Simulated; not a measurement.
# Ni5Y, PBE: a self-consistent calculation at fixed positions

Program: an electronic-structure code (development build), plane waves with its own PAW datasets. The cell is strained, with displaced atoms. It was generated, and needn't be a real material.

## Input

Lengths are in Å, energies in eV and positions fractional. Keys for the starting density, mixing and convergence are left out.

```yaml
crystal:
  lattice:
    - [2.447785, 4.188505, -0.007414]
    - [-2.401396, 4.161722, -0.002423]
    - [-0.004055, -0.004614, 3.918029]
  atoms:
    - { symbol: Ni, position: [0.327726, 0.31656, 0.991311] }
    - { symbol: Ni, position: [0.651798, 0.6853, 0.016748] }
    - { symbol: "Y", position: [0.994024, 0.963346, 0.004727] }
    - { symbol: Ni, position: [0.504848, 0.518377, 0.472513] }
    - { symbol: Ni, position: [0.484827, 0.007235, 0.494724] }
    - { symbol: Ni, position: [0.016056, 0.468277, 0.524657] }
kpoints:
  mp_grid: { grid: [4, 4, 5], shift: [0.5, 0.5, 0.0] }
magnetization:
  spin_polarized: false
scf:
  occupations: { method: gaussian, width: 0.2399 }
  lower_state_search: "off"
hamiltonian:
  pseudopotentials: { kind: paw }
  xc: pbe
basis:
  ecutwfc: 420
```

## Result

- Free energy: -33048.7238 eV per cell, -5508.1206 eV per atom (its zero depends on the PAW datasets)
- Energy extrapolated to zero smearing: -33048.6052 eV per cell
- Valence electrons: 101
- k-points at the start of the run: 40
- Spin: not polarised

Electrons near each atom are the smooth valence density's integral over a sphere (radii in Å: Ni 1.38, Y 1.40). The spheres may overlap, only waves up to 11 Å⁻¹ are summed, and the values aren't ionic charges.

| Atom | Electrons |
|---|---|
| Ni 1 | 18.03 |
| Ni 2 | 18.05 |
| Y 3 | 9.04 |
| Ni 4 | 18.00 |
| Ni 5 | 18.09 |
| Ni 6 | 18.01 |

Long-wave Fourier components of the smooth valence density, as its integral over the cell times exp(-iG·r), in electrons:

| h k l | d, Å | Re | Im |
|---|---|---|---|
| 1 0 0 | 4.213 | -24.5 | -3.34 |
| 1 1 0 | 4.175 | -26.2 | -3.64 |
| 0 1 0 | 4.173 | -20.4 | -0.25 |
| 0 0 1 | 3.918 | -7.91 | -1.74 |
| 1 0 -1 | 2.873 | 2.32 | -3.66 |
| 1 0 1 | 2.865 | 6.36 | 6.54 |
| 1 1 -1 | 2.860 | 4.99 | 8.07 |
| 0 1 1 | 2.857 | 9.46 | 2.77 |
| 0 1 -1 | 2.856 | 4.18 | 2.91 |
| 1 1 1 | 2.854 | 1.20 | 0.61 |
| 2 1 0 | 2.425 | 15.6 | 8.03 |
| 1 -1 0 | 2.425 | 16.2 | 3.84 |
| 1 2 0 | 2.402 | 14.7 | 9.63 |
| 2 0 0 | 2.107 | 25.6 | -1.83 |

This state isn't known to be the ground state.
